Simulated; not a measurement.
# O11Ba4Mo2Co2, a composed functional: a self-consistent calculation at fixed positions

Program: an electronic-structure code (development build), plane waves with its own PAW datasets. The cell is a crystal's, with a point defect. It was generated, and needn't be a real material.

## Input

Lengths are in Å, energies in eV and positions fractional. Keys for the starting density, mixing and convergence are left out.

```yaml
crystal:
  lattice:
    - [-3.926121, -0.073056, 3.841513]
    - [4.066993, 0.045283, 3.982385]
    - [0.118339, 8.060723, -0.027773]
  atoms:
    - { symbol: O, position: [0.245618, 0.768385, 0.498742] }
    - { symbol: O, position: [0.010123, 0.00451, 0.2649] }
    - { symbol: O, position: [0.512608, 0.496943, 0.76345] }
    - { symbol: O, position: [0.257953, 0.737738, 0.995393] }
    - { symbol: O, position: [0.767719, 0.223122, 0.508118] }
    - { symbol: O, position: [0.006309, 0.000137, 0.737863] }
    - { symbol: O, position: [0.496236, 0.503497, 0.235583] }
    - { symbol: O, position: [0.267435, 0.24949, 0.996665] }
    - { symbol: O, position: [0.761241, 0.768051, 0.489565] }
    - { symbol: O, position: [0.241645, 0.245067, 0.494891] }
    - { symbol: O, position: [0.743704, 0.737272, 0.000846] }
    - { symbol: Ba, position: [0.006568, 0.50582, 0.257041] }
    - { symbol: Ba, position: [0.530527, 0.995603, 0.745548] }
    - { symbol: Ba, position: [0.001274, 0.506344, 0.751645] }
    - { symbol: Ba, position: [0.503789, 0.00318, 0.242192] }
    - { symbol: Mo, position: [0.000565, 0.008713, 0.503005], spin: 2.0 }
    - { symbol: Mo, position: [0.492709, 0.504603, 0.994061], spin: 2.0 }
    - { symbol: Co, position: [0.000329, 0.008072, 0.999547], spin: -3.0 }
    - { symbol: Co, position: [0.483759, 0.506334, 0.497253], spin: -3.0 }
kpoints:
  mp_grid: { grid: [4, 3, 3], shift: [0.0, 0.5, 0.0] }
magnetization:
  spin_polarized: true
scf:
  occupations: { method: fermi_dirac }
hamiltonian:
  pseudopotentials: { kind: paw }
  xc: { exchange: { pbe: 0.31, slater: 0.69 }, correlation: lyp }
basis:
  ecutwfc: 420
```

## Result

- Free energy: -49056.9484 eV per cell, -2581.9447 eV per atom (its zero depends on the PAW datasets)
- Energy extrapolated to zero smearing: -49056.8466 eV per cell
- Valence electrons: 168
- k-points at the start of the run: 19
- Spin: collinear
- Total spin moment of the cell: about -4.1 μB

Electrons near each atom are the smooth valence density's integral over a sphere (radii in Å: O 0.95, Ba 1.40, Mo 1.40, Co 1.39). The spheres may overlap, only waves up to 11 Å⁻¹ are summed, and the values aren't ionic charges. The spin moments are the program's own, from other spheres that don't overlap.

| Atom | Electrons | Spin moment, μB |
|---|---|---|
| O 1 | 5.71 | -0.07 |
| O 2 | 5.70 | -0.05 |
| O 3 | 5.72 | -0.04 |
| O 4 | 5.70 | 0.03 |
| O 5 | 5.78 | -0.03 |
| O 6 | 5.72 | -0.04 |
| O 7 | 5.68 | -0.05 |
| O 8 | 5.71 | -0.04 |
| O 9 | 5.73 | -0.05 |
| O 10 | 5.75 | -0.07 |
| O 11 | 5.71 | -0.02 |
| Ba 12 | 7.43 | 0.01 |
| Ba 13 | 7.45 | 0.01 |
| Ba 14 | 7.42 | 0.01 |
| Ba 15 | 7.42 | 0.01 |
| Mo 16 | 14.31 | 0.04 |
| Mo 17 | 13.84 | 0.18 |
| Co 18 | 16.62 | -1.85 |
| Co 19 | 16.67 | -2.27 |

Long-wave Fourier components of the smooth valence density, as its integral over the cell times exp(-iG·r), in electrons:

| h k l | d, Å | Re | Im |
|---|---|---|---|
| 0 0 1 | 8.058 | -5.90 | 0.40 |
| 0 1 0 | 5.690 | 1.60 | 5.58 |
| 1 0 0 | 5.490 | 0.62 | -6.81 |
| 0 1 1 | 4.682 | 4.12 | 4.95 |
| 0 1 -1 | 4.615 | 3.68 | 4.70 |
| 1 0 -1 | 4.593 | 5.62 | -4.37 |
| 1 0 1 | 4.484 | 2.31 | -3.88 |
| 0 0 2 | 4.029 | 41.8 | 1.82 |
| 1 -1 0 | 3.993 | 52.0 | 5.20 |
| 1 1 0 | 3.910 | 41.6 | 0.91 |
| 1 -1 -1 | 3.621 | 5.14 | -1.71 |
| 1 -1 1 | 3.537 | 4.76 | -2.48 |
| 1 1 -1 | 3.529 | -4.38 | -2.25 |
| 1 1 1 | 3.507 | -5.01 | -0.06 |

This state isn't known to be the ground state.
